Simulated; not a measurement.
# Si2UOs2, PBE: a self-consistent calculation at fixed positions

Program: an electronic-structure code (development build), plane waves with its own PAW datasets. The cell matches entry 1537976 of the Crystallography Open Database, at 1.048 times its volume per atom.

## Input

Lengths are in Å, energies in eV and positions fractional. Keys for the starting density, mixing and convergence are left out.

```yaml
crystal:
  lattice:
    - [0.0, 4.186784, 0.0]
    - [4.186784, 0.0, 0.0]
    - [2.093392, 2.093392, -4.900733]
  atoms:
    - { symbol: Si, position: [0.375, 0.375, 0.25] }
    - { symbol: Si, position: [0.625, 0.625, 0.75] }
    - { symbol: U, position: [0.0, 0.0, 0.0] }
    - { symbol: Os, position: [0.75, 0.25, 0.5] }
    - { symbol: Os, position: [0.25, 0.75, 0.5] }
kpoints:
  mp_grid: { grid: [5, 5, 4], shift: [0.0, 0.0, 0.5] }
magnetization:
  spin_polarized: false
scf:
  occupations: { method: fermi_dirac }
  lower_state_search: "off"
hamiltonian:
  pseudopotentials: { kind: paw }
  xc: pbe
basis:
  ecutwfc: 420
```

## Result

- Free energy: -38133.7379 eV per cell, -7626.7476 eV per atom (its zero depends on the PAW datasets)
- Energy extrapolated to zero smearing: -38133.6360 eV per cell
- Valence electrons: 54
- k-points at the start of the run: 30
- Spin: not polarised

Electrons near each atom are the smooth valence density's integral over a sphere (radii in Å: Si 1.40, U 1.40, Os 1.40). The spheres may overlap, only waves up to 11 Å⁻¹ are summed, and the values aren't ionic charges.

| Atom | Electrons |
|---|---|
| Si 1 | 4.03 |
| Si 2 | 4.03 |
| U 3 | 10.77 |
| Os 4 | 15.07 |
| Os 5 | 15.07 |

Long-wave Fourier components of the smooth valence density, as the integral over the cell of the density times exp(-iG·r), in electrons:

| h k l | d, Å | Re | Im |
|---|---|---|---|
| 0 0 1 | 4.901 | -16.1 | 0.00 |
| 0 1 0 | 3.850 | 5.02 | 0.00 |
| 0 1 1 | 3.850 | 5.02 | 0.00 |
| 1 0 0 | 3.850 | 5.02 | 0.00 |
| 1 0 1 | 3.850 | 5.02 | 0.00 |
| 1 1 1 | 2.961 | -10.6 | 0.00 |
| 1 -1 0 | 2.961 | -10.6 | 0.00 |
| 0 1 2 | 2.576 | 4.92 | 0.00 |
| 0 1 -1 | 2.576 | 4.92 | 0.00 |
| 1 0 2 | 2.576 | 4.92 | 0.00 |
| 1 0 -1 | 2.576 | 4.92 | 0.00 |
| 1 1 0 | 2.534 | 18.7 | 0.00 |
| 1 1 2 | 2.534 | 18.7 | 0.00 |
| 1 -1 1 | 2.534 | 18.7 | 0.00 |

This state isn't known to be the ground state.
